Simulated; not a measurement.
# La4F4Te4, a composed functional: a self-consistent calculation at fixed positions

Program: an electronic-structure code (development build), plane waves with its own PAW datasets. The cell is a known structure type with other elements put in, then strained and with its atoms displaced. It was generated, and needn't be a real material.

## Input

Lengths are in Å, energies in eV and positions fractional. Keys for the starting density, mixing and convergence are left out.

```yaml
crystal:
  lattice:
    - [7.425275, 0.047629, -0.042389]
    - [0.025361, 3.919145, 0.046699]
    - [-0.055714, 0.115272, 9.743765]
  atoms:
    - { symbol: La, position: [0.224055, 0.248712, 0.342228] }
    - { symbol: La, position: [0.274501, 0.758137, 0.848364] }
    - { symbol: La, position: [0.723837, 0.245394, 0.156057] }
    - { symbol: La, position: [0.781806, 0.758668, 0.65247] }
    - { symbol: F, position: [0.088526, 0.242978, 0.037542] }
    - { symbol: F, position: [0.408359, 0.752743, 0.535969] }
    - { symbol: F, position: [0.585789, 0.24778, 0.461064] }
    - { symbol: F, position: [0.910829, 0.750163, 0.965082] }
    - { symbol: Te, position: [0.090538, 0.254917, 0.651612] }
    - { symbol: Te, position: [0.401189, 0.747488, 0.151448] }
    - { symbol: Te, position: [0.598349, 0.235921, 0.854244] }
    - { symbol: Te, position: [0.915458, 0.778883, 0.348119] }
kpoints:
  mp_grid: { grid: [3, 5, 2], shift: [0.5, 0.0, 0.0] }
magnetization:
  spin_polarized: false
scf:
  occupations: { method: fermi_dirac }
  lower_state_search: "off"
hamiltonian:
  pseudopotentials: { kind: paw }
  xc: { exchange: { b88: 0.85, rpbe: 0.15 }, correlation: lda }
basis:
  ecutwfc: 420
```

## Result

- Free energy: -56874.6083 eV per cell, -4739.5507 eV per atom (its zero depends on the PAW datasets)
- Energy extrapolated to zero smearing: -56874.6063 eV per cell
- Valence electrons: 136
- k-points at the start of the run: 16
- Spin: not polarised

Electrons near each atom are the smooth valence density's integral over a sphere (radii in Å: La 1.40, F 0.96, Te 1.40). The spheres may overlap, only waves up to 11 Å⁻¹ are summed, and the values aren't ionic charges.

| Atom | Electrons |
|---|---|
| La 1 | 8.24 |
| La 2 | 8.21 |
| La 3 | 8.22 |
| La 4 | 8.22 |
| F 5 | 6.66 |
| F 6 | 6.65 |
| F 7 | 6.65 |
| F 8 | 6.65 |
| Te 9 | 14.46 |
| Te 10 | 14.46 |
| Te 11 | 14.42 |
| Te 12 | 14.47 |

Long-wave Fourier components of the smooth valence density, as its integral over the cell times exp(-iG·r), in electrons:

| h k l | d, Å | Re | Im |
|---|---|---|---|
| 0 0 1 | 9.741 | 0.63 | -0.91 |
| 1 0 0 | 7.424 | 1.47 | -0.77 |
| 1 0 -1 | 5.938 | -6.69 | 0.04 |
| 1 0 1 | 5.872 | -8.80 | 0.70 |
| 0 0 2 | 4.871 | -2.85 | 0.26 |
| 1 0 -2 | 4.094 | 7.60 | 1.11 |
| 1 0 2 | 4.051 | -9.84 | -0.11 |
| 0 1 0 | 3.918 | 3.88 | -0.15 |
| 2 0 0 | 3.712 | 7.99 | 0.14 |
| 0 1 1 | 3.665 | 12.2 | -0.96 |
| 0 1 -1 | 3.605 | -12.9 | 0.55 |
| 1 1 0 | 3.484 | 2.20 | 2.16 |
| 2 0 -1 | 3.482 | -22.9 | 0.05 |
| 2 0 1 | 3.455 | 19.5 | -1.03 |

This state isn't known to be the ground state.
